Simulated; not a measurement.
# CuReO2, PBE: a self-consistent calculation at fixed positions

Program: an electronic-structure code (development build), plane waves with its own PAW datasets. The cell is a known structure type with other elements put in, then strained and with its atoms displaced. It was generated, and needn't be a real material.

## Input

Lengths are in Å, energies in eV and positions fractional. Keys for the starting density, mixing and convergence are left out.

```yaml
crystal:
  lattice:
    - [0.789142, -3.002288, 0.000967]
    - [0.001752, 1.605995, -2.665754]
    - [5.316693, 2.999799, -0.0065]
  atoms:
    - { symbol: Cu, position: [0.011409, 0.035199, 0.98] }
    - { symbol: Re, position: [0.586762, 0.611867, 0.482969] }
    - { symbol: O, position: [0.141394, 0.871442, 0.332347] }
    - { symbol: O, position: [0.891451, 0.113941, 0.672117] }
kpoints:
  mp_grid: { grid: [7, 7, 3], shift: [0.0, 0.0, 0.5] }
magnetization:
  spin_polarized: false
scf:
  occupations: { method: fermi_dirac }
  lower_state_search: "off"
hamiltonian:
  pseudopotentials: { kind: paw }
  xc: pbe
basis:
  ecutwfc: 420
```

## Result

- Free energy: -18623.6435 eV per cell, -4655.9109 eV per atom (its zero depends on the PAW datasets)
- Energy extrapolated to zero smearing: -18623.5990 eV per cell
- Valence electrons: 46
- k-points at the start of the run: 74
- Spin: not polarised

Electrons near each atom are the smooth valence density's integral over a sphere (radii in Å: Cu 1.40, Re 1.40, O 0.95). The spheres may overlap, only waves up to 11 Å⁻¹ are summed, and the values aren't ionic charges.

| Atom | Electrons |
|---|---|
| Cu 1 | 18.76 |
| Re 2 | 14.46 |
| O 3 | 5.90 |
| O 4 | 5.82 |

Long-wave Fourier components of the smooth valence density, as its integral over the cell times exp(-iG·r), in electrons:

| h k l | d, Å | Re | Im |
|---|---|---|---|
| 0 0 1 | 5.835 | -0.33 | 0.94 |
| 0 0 2 | 2.917 | 17.1 | 5.40 |
| 0 1 0 | 2.665 | 13.8 | 1.94 |
| 1 -1 -1 | 2.660 | 13.4 | -1.02 |
| 1 0 0 | 2.659 | 13.2 | 2.22 |
| 0 1 1 | 2.578 | 21.2 | -5.11 |
| 1 -1 0 | 2.572 | 20.3 | 3.09 |
| 1 0 -1 | 2.571 | 20.8 | -7.03 |
| 0 1 -1 | 2.295 | 9.01 | -8.93 |
| 1 0 1 | 2.292 | 11.1 | -1.07 |
| 1 -1 -2 | 2.292 | 12.4 | -0.86 |
| 0 1 2 | 2.137 | 0.99 | 2.74 |
| 1 -1 1 | 2.134 | 0.91 | 2.88 |
| 1 0 -2 | 2.132 | 1.29 | 0.20 |

This state isn't known to be the ground state.
